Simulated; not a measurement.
# Zn4F7, r2SCAN: a self-consistent calculation at fixed positions

Program: an electronic-structure code (development build), plane waves with its own PAW datasets. The cell is a crystal's, with a point defect. It was generated, and needn't be a real material.

## Input

Lengths are in Å, energies in eV and positions fractional. Keys for the starting density, mixing and convergence are left out.

```yaml
crystal:
  lattice:
    - [4.841958, 0.06566, 0.036593]
    - [0.06566, 4.639759, -0.078868]
    - [0.048749, -0.105066, 6.338622]
  atoms:
    - { symbol: Zn, position: [0.004437, 0.994427, 0.99806] }
    - { symbol: Zn, position: [0.978289, 0.973551, 0.501085] }
    - { symbol: Zn, position: [0.513127, 0.505875, 0.26003] }
    - { symbol: Zn, position: [0.479973, 0.489022, 0.74203] }
    - { symbol: F, position: [0.303654, 0.327491, 0.979298] }
    - { symbol: F, position: [0.279645, 0.31838, 0.505719] }
    - { symbol: F, position: [0.208661, 0.791514, 0.748188] }
    - { symbol: F, position: [0.69131, 0.685971, 0.999235] }
    - { symbol: F, position: [0.717027, 0.750417, 0.504781] }
    - { symbol: F, position: [0.80576, 0.194444, 0.255628] }
    - { symbol: F, position: [0.798962, 0.156306, 0.749339] }
kpoints:
  mp_grid: { grid: [4, 4, 3], shift: [0.5, 0.5, 0.5] }
magnetization:
  spin_polarized: false
scf:
  occupations: { method: fermi_dirac }
hamiltonian:
  pseudopotentials: { kind: paw }
  xc: r2scan
total_charge: 1
basis:
  ecutwfc: 500
```

## Result

- Free energy: -18980.4597 eV per cell, -1725.4963 eV per atom (its zero depends on the PAW datasets)
- Energy extrapolated to zero smearing: -18980.4597 eV per cell
- Valence electrons: 96
- k-points at the start of the run: 24
- Spin: not polarised

Electrons near each atom are the smooth valence density's integral over a sphere (radii in Å: Zn 1.40, F 0.96). The spheres may overlap, only waves up to 11 Å⁻¹ are summed, and the values aren't ionic charges.

| Atom | Electrons |
|---|---|
| Zn 1 | 11.09 |
| Zn 2 | 12.16 |
| Zn 3 | 11.01 |
| Zn 4 | 11.62 |
| F 5 | 6.72 |
| F 6 | 6.70 |
| F 7 | 6.75 |
| F 8 | 6.70 |
| F 9 | 6.83 |
| F 10 | 6.73 |
| F 11 | 6.75 |

Long-wave Fourier components of the smooth valence density, as its integral over the cell times exp(-iG·r), in electrons:

| h k l | d, Å | Re | Im |
|---|---|---|---|
| 0 0 1 | 6.335 | -1.55 | 8.47 |
| 1 0 0 | 4.840 | -1.17 | 6.65 |
| 0 1 0 | 4.636 | -0.91 | -2.80 |
| 1 0 1 | 3.876 | 7.76 | -0.48 |
| 1 0 -1 | 3.817 | -9.37 | -2.83 |
| 0 1 -1 | 3.803 | 3.29 | -3.92 |
| 0 1 1 | 3.683 | -6.53 | 1.24 |
| 1 1 0 | 3.396 | 33.1 | 7.40 |
| 1 -1 0 | 3.302 | 44.5 | 7.98 |
| 0 0 2 | 3.168 | 5.60 | 1.31 |
| 1 1 -1 | 3.010 | 6.11 | -9.02 |
| 1 1 1 | 2.976 | -3.35 | 0.26 |
| 1 -1 1 | 2.971 | 0.41 | -5.06 |
| 1 -1 -1 | 2.887 | -1.53 | 0.65 |

This state isn't known to be the ground state.
